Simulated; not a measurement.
# BrNC7H4, r2SCAN: a self-consistent calculation at fixed positions

Program: an electronic-structure code (development build), plane waves with its own PAW datasets. The cell is a known structure type with other elements put in, at an estimated volume, with no exact symmetry. It was generated, and needn't be a real material.

## Input

Lengths are in Å, energies in eV and positions fractional. Keys for the starting density, mixing and convergence are left out.

```yaml
crystal:
  lattice:
    - [4.85002765, 4.29395683, 0.00323619]
    - [4.82038075, -4.26092701, -0.03420772]
    - [0.03622149, -0.01802675, -4.18042188]
  atoms:
    - { symbol: Br, position: [0.265951, 0.276847, 0.991438] }
    - { symbol: "N", position: [0.588592, 0.590598, 0.166176] }
    - { symbol: C, position: [0.085755, 0.075941, 0.780167] }
    - { symbol: C, position: [0.149746, 0.883371, 0.706353] }
    - { symbol: C, position: [0.878901, 0.164512, 0.710629] }
    - { symbol: H, position: [0.310274, 0.82102, 0.786173] }
    - { symbol: H, position: [0.81901, 0.31665, 0.774752] }
    - { symbol: C, position: [0.046044, 0.75014, 0.576147] }
    - { symbol: C, position: [0.748169, 0.041665, 0.541282] }
    - { symbol: H, position: [0.09377, 0.59274, 0.49994] }
    - { symbol: H, position: [0.599934, 0.098018, 0.516327] }
    - { symbol: C, position: [0.827379, 0.816545, 0.455244] }
    - { symbol: C, position: [0.704961, 0.665366, 0.293775] }
kpoints:
  mp_grid: { grid: [3, 3, 4], shift: [0.0, 0.5, 0.5] }
magnetization:
  spin_polarized: false
scf:
  occupations: { method: cold, width: 0.0111 }
  lower_state_search: "off"
hamiltonian:
  pseudopotentials: { kind: paw }
  xc: r2scan
basis:
  ecutwfc: 500
```

## Result

- Free energy: -4999.5135 eV per cell, -384.5780 eV per atom (its zero depends on the PAW datasets)
- Energy extrapolated to zero smearing: -4999.5135 eV per cell
- Valence electrons: 44
- k-points at the start of the run: 18
- Spin: not polarised

Electrons near each atom are the smooth valence density's integral over a sphere (radii in Å: Br 1.40, N 1.02, C 1.06, H 0.66). The spheres may overlap, only waves up to 11 Å⁻¹ are summed, and the values aren't ionic charges.

| Atom | Electrons |
|---|---|
| Br 1 | 6.06 |
| N 2 | 5.46 |
| C 3 | 4.54 |
| C 4 | 5.09 |
| C 5 | 4.64 |
| H 6 | 0.83 |
| H 7 | 0.92 |
| C 8 | 4.73 |
| C 9 | 4.51 |
| H 10 | 0.89 |
| H 11 | 1.01 |
| C 12 | 4.32 |
| C 13 | 5.12 |

Long-wave Fourier components of the smooth valence density, as its integral over the cell times exp(-iG·r), in electrons:

| h k l | d, Å | Re | Im |
|---|---|---|---|
| 1 0 0 | 6.429 | 7.18 | 3.44 |
| 0 1 0 | 6.385 | 5.75 | 3.29 |
| 1 1 0 | 4.835 | 3.23 | -0.03 |
| 1 -1 0 | 4.277 | 11.7 | -0.81 |
| 0 0 1 | 4.180 | -4.89 | 5.48 |
| 0 1 1 | 3.521 | -0.43 | 2.68 |
| 1 0 1 | 3.507 | 0.43 | 2.34 |
| 1 0 -1 | 3.502 | -11.9 | -17.3 |
| 0 1 -1 | 3.474 | -11.1 | -16.9 |
| 2 0 0 | 3.215 | -5.22 | -5.64 |
| 0 2 0 | 3.192 | -4.52 | -5.60 |
| 1 1 1 | 3.181 | -3.72 | -0.34 |
| 1 1 -1 | 3.144 | -0.22 | -15.5 |
| 2 1 0 | 3.023 | 3.20 | 3.86 |

This state isn't known to be the ground state.
